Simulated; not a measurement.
# As2, a composed functional: a self-consistent calculation at fixed positions

Program: an electronic-structure code (development build), plane waves with its own PAW datasets. The cell is a known structure type with other elements put in, at an estimated volume. It was generated, and needn't be a real material.

## Input

Lengths are in Å, energies in eV and positions fractional. Keys for the starting density, mixing and convergence are left out.

```yaml
crystal:
  lattice:
    - [6.396623, 0.0, 0.0]
    - [0.0, 6.396623, 0.0]
    - [0.0, 0.0, 4.634344]
  atoms:
    - { symbol: As, position: [0.75, 0.25, 0.0] }
    - { symbol: As, position: [0.25, 0.75, 0.0] }
kpoints:
  mp_grid: { grid: [2, 2, 3], shift: [0, 0, 0] }
magnetization:
  spin_polarized: false
scf:
  occupations: { method: fermi_dirac }
hamiltonian:
  pseudopotentials: { kind: paw }
  xc:
    exchange: pbe
    correlation: pbe
    exx: { coeff: 0.462, omega: 0.299 }
basis:
  ecutwfc: 420
```

## Result

The hybrid ran on the mesh above. Its free energy and density were then corrected to a 3×3×4 mesh, by adding the change that a PBE run showed between the two meshes.

- Free energy: -9707.1211 eV per cell, -4853.5606 eV per atom (its zero depends on the PAW datasets)
- Valence electrons: 30
- k-points at the start of the run: 6
- Spin: not polarised

Electrons near each atom are the smooth valence density's integral over a sphere (radii in Å: As 1.40). The spheres may overlap, only waves up to 11 Å⁻¹ are summed, and the values aren't ionic charges.

| Atom | Electrons |
|---|---|
| As 1 | 13.28 |
| As 2 | 13.28 |

Long-wave Fourier components of the smooth valence density, as its integral over the cell times exp(-iG·r), in electrons:

| h k l | d, Å | Re | Im |
|---|---|---|---|
| 0 0 1 | 4.634 | 24.2 | 0.00 |
| 1 1 0 | 4.523 | 24.3 | 0.00 |
| 1 -1 0 | 4.523 | -24.3 | 0.00 |
| 1 1 1 | 3.237 | 20.6 | 0.00 |
| 1 1 -1 | 3.237 | 20.6 | 0.00 |
| 1 -1 1 | 3.237 | -20.6 | 0.00 |
| 1 -1 -1 | 3.237 | -20.6 | 0.00 |
| 0 2 0 | 3.198 | -20.6 | 0.00 |
| 2 0 0 | 3.198 | -20.6 | 0.00 |
| 0 2 1 | 2.632 | -18.0 | 0.00 |
| 0 2 -1 | 2.632 | -18.0 | 0.00 |
| 2 0 1 | 2.632 | -18.0 | 0.00 |
| 2 0 -1 | 2.632 | -18.0 | 0.00 |
| 0 0 2 | 2.317 | 16.2 | 0.00 |

This state isn't known to be the ground state.
